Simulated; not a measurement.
# Zr4AuCS2, revPBE: a self-consistent calculation at fixed positions

Program: an electronic-structure code (development build), plane waves with its own PAW datasets. The cell is a crystal's, with a point defect. It was generated, and needn't be a real material.

## Input

Lengths are in Å, energies in eV and positions fractional. Keys for the starting density, mixing and convergence are left out.

```yaml
crystal:
  lattice:
    - [1.822984, 3.146923, 0.016372]
    - [-1.729824, 3.093136, 0.030451]
    - [-0.050204, 0.096401, 12.743162]
  atoms:
    - { symbol: Zr, position: [0.335484, 0.320114, 0.102544] }
    - { symbol: Zr, position: [0.670528, 0.670239, 0.602755] }
    - { symbol: Zr, position: [0.318119, 0.332477, 0.407012] }
    - { symbol: Zr, position: [0.688965, 0.649903, 0.903572] }
    - { symbol: Au, position: [0.002791, 0.987053, 0.998878] }
    - { symbol: C, position: [0.006793, 0.993913, 0.50037] }
    - { symbol: S, position: [0.691929, 0.662466, 0.259856] }
    - { symbol: S, position: [0.335135, 0.320794, 0.745005] }
kpoints:
  mp_grid: { grid: [6, 6, 2], shift: [0.0, 0.5, 0.5] }
magnetization:
  spin_polarized: false
scf:
  occupations: { method: gaussian, width: 0.1903 }
  lower_state_search: "off"
hamiltonian:
  pseudopotentials: { kind: paw }
  xc: revpbe
basis:
  ecutwfc: 420
```

## Result

- Free energy: -31979.1463 eV per cell, -3997.3933 eV per atom (its zero depends on the PAW datasets)
- Energy extrapolated to zero smearing: -31979.1011 eV per cell
- Valence electrons: 83
- k-points at the start of the run: 36
- Spin: not polarised

Electrons near each atom are the smooth valence density's integral over a sphere (radii in Å: Zr 1.40, Au 1.40, C 1.06, S 1.32). The spheres may overlap, only waves up to 11 Å⁻¹ are summed, and the values aren't ionic charges.

| Atom | Electrons |
|---|---|
| Zr 1 | 10.49 |
| Zr 2 | 9.98 |
| Zr 3 | 10.01 |
| Zr 4 | 10.64 |
| Au 5 | 18.99 |
| C 6 | 3.72 |
| S 7 | 5.40 |
| S 8 | 5.41 |

Long-wave Fourier components of the smooth valence density, as its integral over the cell times exp(-iG·r), in electrons:

| h k l | d, Å | Re | Im |
|---|---|---|---|
| 0 0 1 | 12.742 | 13.9 | 0.36 |
| 0 0 2 | 6.371 | 23.6 | -0.12 |
| 0 0 3 | 4.247 | 12.2 | 0.18 |
| 0 0 4 | 3.185 | 0.95 | 1.96 |
| 1 0 0 | 3.127 | 1.18 | 0.13 |
| 1 1 0 | 3.119 | -2.40 | 0.56 |
| 0 1 0 | 3.047 | -0.28 | 0.39 |
| 1 1 1 | 3.040 | 16.8 | 1.01 |
| 1 0 1 | 3.037 | 1.90 | 0.51 |
| 1 0 -1 | 3.037 | 17.0 | 0.76 |
| 1 1 -1 | 3.019 | 2.41 | 0.17 |
| 0 1 1 | 2.973 | 1.87 | 0.36 |
| 0 1 -1 | 2.954 | 16.1 | 0.81 |
| 1 1 2 | 2.818 | 12.5 | 0.86 |

This state isn't known to be the ground state.
